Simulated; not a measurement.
# Pd4Ce2In2, PBE: a self-consistent calculation at fixed positions

Program: an electronic-structure code (development build), plane waves with its own PAW datasets. The cell matches entry 1528222 of the Crystallography Open Database, at 1.012 times its volume per atom.

## Input

Lengths are in Å, energies in eV and positions fractional. Keys for the starting density, mixing and convergence are left out.

```yaml
crystal:
  lattice:
    - [4.64488379, 0.0, 0.0]
    - [-2.3224419, 4.0225846, 0.0]
    - [0.0, 0.0, 9.23265013]
  atoms:
    - { symbol: Pd, position: [0.3333, 0.6667, 0.5775], spin: 1.0 }
    - { symbol: Pd, position: [0.6666, 0.3333, 0.0775], spin: 1.0 }
    - { symbol: Pd, position: [0.3333, 0.6667, 0.9225], spin: 1.0 }
    - { symbol: Pd, position: [0.6667, 0.3334, 0.4225], spin: 1.0 }
    - { symbol: Ce, position: [0.3333, 0.6667, 0.25], spin: 1.0 }
    - { symbol: Ce, position: [0.6666, 0.3333, 0.75], spin: 1.0 }
    - { symbol: In, position: [0.0, 0.0, 0.0] }
    - { symbol: In, position: [0.0, 0.0, 0.5] }
kpoints:
  mp_grid: { grid: [5, 5, 2], shift: [0.0, 0.0, 0.5] }
magnetization:
  spin_polarized: true
scf:
  occupations: { method: gaussian, width: 0.0136 }
hamiltonian:
  pseudopotentials: { kind: paw }
  xc: pbe
basis:
  ecutwfc: 420
```

## Result

- Free energy: -52243.9665 eV per cell, -6530.4958 eV per atom (its zero depends on the PAW datasets)
- Energy extrapolated to zero smearing: -52243.9657 eV per cell
- Valence electrons: 122
- k-points at the start of the run: 25
- Spin: collinear
- Total spin moment of the cell: about 2.2 μB

Electrons near each atom are the smooth valence density's integral over a sphere (radii in Å: Pd 1.40, Ce 1.40, In 1.40). The spheres may overlap, only waves up to 11 Å⁻¹ are summed, and the values aren't ionic charges. The spin moments are the program's own, from other spheres that don't overlap.

| Atom | Electrons | Spin moment, μB |
|---|---|---|
| Pd 1 | 17.33 | 0.01 |
| Pd 2 | 17.33 | 0.01 |
| Pd 3 | 17.33 | 0.01 |
| Pd 4 | 17.33 | 0.01 |
| Ce 5 | 9.31 | 0.83 |
| Ce 6 | 9.31 | 0.83 |
| In 7 | 11.60 | 0.02 |
| In 8 | 11.60 | 0.02 |

Long-wave Fourier components of the smooth valence density, as its integral over the cell times exp(-iG·r), in electrons:

| h k l | d, Å | Re | Im |
|---|---|---|---|
| 0 0 2 | 4.616 | 38.1 | 0.00 |
| 1 -1 0 | 4.023 | -16.2 | -0.01 |
| 1 0 0 | 4.023 | -16.2 | -0.01 |
| 0 1 0 | 4.023 | -16.2 | 0.00 |
| 1 -1 1 | 3.688 | -11.1 | 0.00 |
| 1 -1 -1 | 3.688 | 11.1 | 0.00 |
| 1 0 1 | 3.688 | 11.1 | 0.00 |
| 1 0 -1 | 3.688 | -11.1 | 0.00 |
| 0 1 1 | 3.688 | -11.1 | 0.00 |
| 0 1 -1 | 3.688 | 11.1 | -0.01 |
| 1 -1 2 | 3.033 | 6.68 | 0.00 |
| 1 -1 -2 | 3.033 | 6.68 | -0.01 |
| 1 0 2 | 3.033 | 6.68 | 0.01 |
| 1 0 -2 | 3.033 | 6.68 | -0.01 |

This state isn't known to be the ground state. An open f shell has many self-consistent states, and a run often ends in a higher one.
